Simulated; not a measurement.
# Ta2Te8, PBE: a self-consistent calculation at fixed positions

Program: an electronic-structure code (development build), plane waves with its own PAW datasets. The cell is strained, with displaced atoms. It was generated, and needn't be a real material.

## Input

Lengths are in Å, energies in eV and positions fractional. Keys for the starting density, mixing and convergence are left out.

```yaml
crystal:
  lattice:
    - [6.661097, -0.016144, -0.116014]
    - [-0.016144, 6.615974, 0.024816]
    - [-0.121268, 0.02594, 6.818725]
  atoms:
    - { symbol: Ta, position: [0.002992, 0.007855, 0.229683] }
    - { symbol: Ta, position: [0.973552, 0.007161, 0.742737] }
    - { symbol: Te, position: [0.148042, 0.325946, 0.007859] }
    - { symbol: Te, position: [0.66774, 0.154646, 0.007572] }
    - { symbol: Te, position: [0.851005, 0.684183, 0.0042] }
    - { symbol: Te, position: [0.341856, 0.85538, 0.009393] }
    - { symbol: Te, position: [0.83564, 0.352704, 0.498914] }
    - { symbol: Te, position: [0.330813, 0.129443, 0.49946] }
    - { symbol: Te, position: [0.133018, 0.667271, 0.49251] }
    - { symbol: Te, position: [0.67417, 0.858002, 0.497919] }
kpoints:
  mp_grid: { grid: [3, 3, 3], shift: [0.0, 0.5, 0.0] }
magnetization:
  spin_polarized: false
scf:
  occupations: { method: fermi_dirac }
  lower_state_search: "off"
hamiltonian:
  pseudopotentials: { kind: paw }
  xc: pbe
basis:
  ecutwfc: 420
```

## Result

- Free energy: -75705.9836 eV per cell, -7570.5984 eV per atom (its zero depends on the PAW datasets)
- Energy extrapolated to zero smearing: -75705.9074 eV per cell
- Valence electrons: 154
- k-points at the start of the run: 14
- Spin: not polarised

Electrons near each atom are the smooth valence density's integral over a sphere (radii in Å: Ta 1.40, Te 1.40). The spheres may overlap, only waves up to 11 Å⁻¹ are summed, and the values aren't ionic charges.

| Atom | Electrons |
|---|---|
| Ta 1 | 11.08 |
| Ta 2 | 11.00 |
| Te 3 | 14.08 |
| Te 4 | 14.08 |
| Te 5 | 14.09 |
| Te 6 | 14.03 |
| Te 7 | 14.05 |
| Te 8 | 14.06 |
| Te 9 | 14.05 |
| Te 10 | 14.10 |

Long-wave Fourier components of the smooth valence density, as its integral over the cell times exp(-iG·r), in electrons:

| h k l | d, Å | Re | Im |
|---|---|---|---|
| 0 0 1 | 6.815 | 0.90 | -3.49 |
| 1 0 0 | 6.658 | 27.5 | 3.96 |
| 0 1 0 | 6.616 | 29.5 | 0.51 |
| 1 0 -1 | 4.849 | 2.12 | -1.03 |
| 0 1 1 | 4.765 | 2.39 | -1.75 |
| 0 1 -1 | 4.730 | 1.70 | -1.52 |
| 1 -1 0 | 4.704 | -10.1 | -1.83 |
| 1 1 0 | 4.682 | -11.7 | 0.34 |
| 1 0 1 | 4.681 | -2.58 | -1.58 |
| 1 -1 -1 | 3.927 | 4.45 | 3.20 |
| 1 1 -1 | 3.895 | 2.75 | -0.10 |
| 1 1 1 | 3.825 | 0.07 | 0.62 |
| 1 -1 1 | 3.818 | 1.78 | 5.47 |
| 0 0 2 | 3.408 | 67.8 | -4.92 |

This state isn't known to be the ground state.
